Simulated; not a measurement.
# O4Ag4Rb4, PBE: a self-consistent calculation at fixed positions

Program: an electronic-structure code (development build), plane waves with its own PAW datasets. The cell is strained, with displaced atoms. It was generated, and needn't be a real material.

## Input

Lengths are in Å, energies in eV and positions fractional. Keys for the starting density, mixing and convergence are left out.

```yaml
crystal:
  lattice:
    - [0.019401, -0.007598, 5.640065]
    - [4.945111, -4.867695, 2.84354]
    - [4.991257, 4.933241, -2.809757]
  atoms:
    - { symbol: O, position: [0.248515, 0.760131, 0.741622] }
    - { symbol: O, position: [0.01949, 0.774787, 0.236245] }
    - { symbol: O, position: [0.235188, 0.225933, 0.210251] }
    - { symbol: O, position: [0.505571, 0.228738, 0.779469] }
    - { symbol: Ag, position: [0.164816, 0.477669, 0.220936] }
    - { symbol: Ag, position: [0.432115, 0.20697, 0.489583] }
    - { symbol: Ag, position: [0.410558, 0.485215, 0.784156] }
    - { symbol: Ag, position: [0.093061, 0.759912, 0.458541] }
    - { symbol: Rb, position: [0.738928, 0.170076, 0.142088] }
    - { symbol: Rb, position: [0.032657, 0.234913, 0.792968] }
    - { symbol: Rb, position: [0.807204, 0.800422, 0.826464] }
    - { symbol: Rb, position: [0.440373, 0.820721, 0.191907] }
kpoints:
  mp_grid: { grid: [4, 3, 3], shift: [0.0, 0.0, 0.0] }
magnetization:
  spin_polarized: false
scf:
  occupations: { method: fermi_dirac }
  lower_state_search: "off"
hamiltonian:
  pseudopotentials: { kind: paw }
  xc: pbe
basis:
  ecutwfc: 420
```

## Result

- Free energy: -45694.8838 eV per cell, -3807.9070 eV per atom (its zero depends on the PAW datasets)
- Energy extrapolated to zero smearing: -45694.8830 eV per cell
- Valence electrons: 136
- k-points at the start of the run: 19
- Spin: not polarised

Electrons near each atom are the smooth valence density's integral over a sphere (radii in Å: O 0.95, Ag 1.40, Rb 1.40). The spheres may overlap, only waves up to 11 Å⁻¹ are summed, and the values aren't ionic charges.

| Atom | Electrons |
|---|---|
| O 1 | 5.68 |
| O 2 | 6.05 |
| O 3 | 5.78 |
| O 4 | 5.76 |
| Ag 5 | 18.77 |
| Ag 6 | 18.32 |
| Ag 7 | 18.83 |
| Ag 8 | 19.48 |
| Rb 9 | 7.53 |
| Rb 10 | 7.50 |
| Rb 11 | 7.50 |
| Rb 12 | 7.50 |

Long-wave Fourier components of the smooth valence density, as the integral over the cell of the density times exp(-iG·r), in electrons:

| h k l | d, Å | Re | Im |
|---|---|---|---|
| 0 0 1 | 7.021 | -11.7 | -4.54 |
| 0 1 0 | 6.928 | -16.0 | -3.52 |
| 0 1 1 | 4.968 | -3.12 | -7.08 |
| 1 1 0 | 4.919 | 2.50 | 51.5 |
| 0 1 -1 | 4.896 | -11.4 | 0.44 |
| 1 1 -1 | 4.893 | -4.10 | -39.4 |
| 1 0 -1 | 4.890 | 9.95 | 36.6 |
| 1 0 0 | 4.881 | -4.05 | -40.6 |
| 0 0 2 | 3.511 | -30.4 | 6.09 |
| 1 1 1 | 3.504 | 5.22 | 2.03 |
| 1 0 -2 | 3.487 | -1.43 | 12.5 |
| 1 2 0 | 3.485 | -4.11 | 6.65 |
| 1 0 1 | 3.478 | -8.29 | -7.17 |
| 1 1 -2 | 3.476 | 5.73 | -4.62 |

This state isn't known to be the ground state.
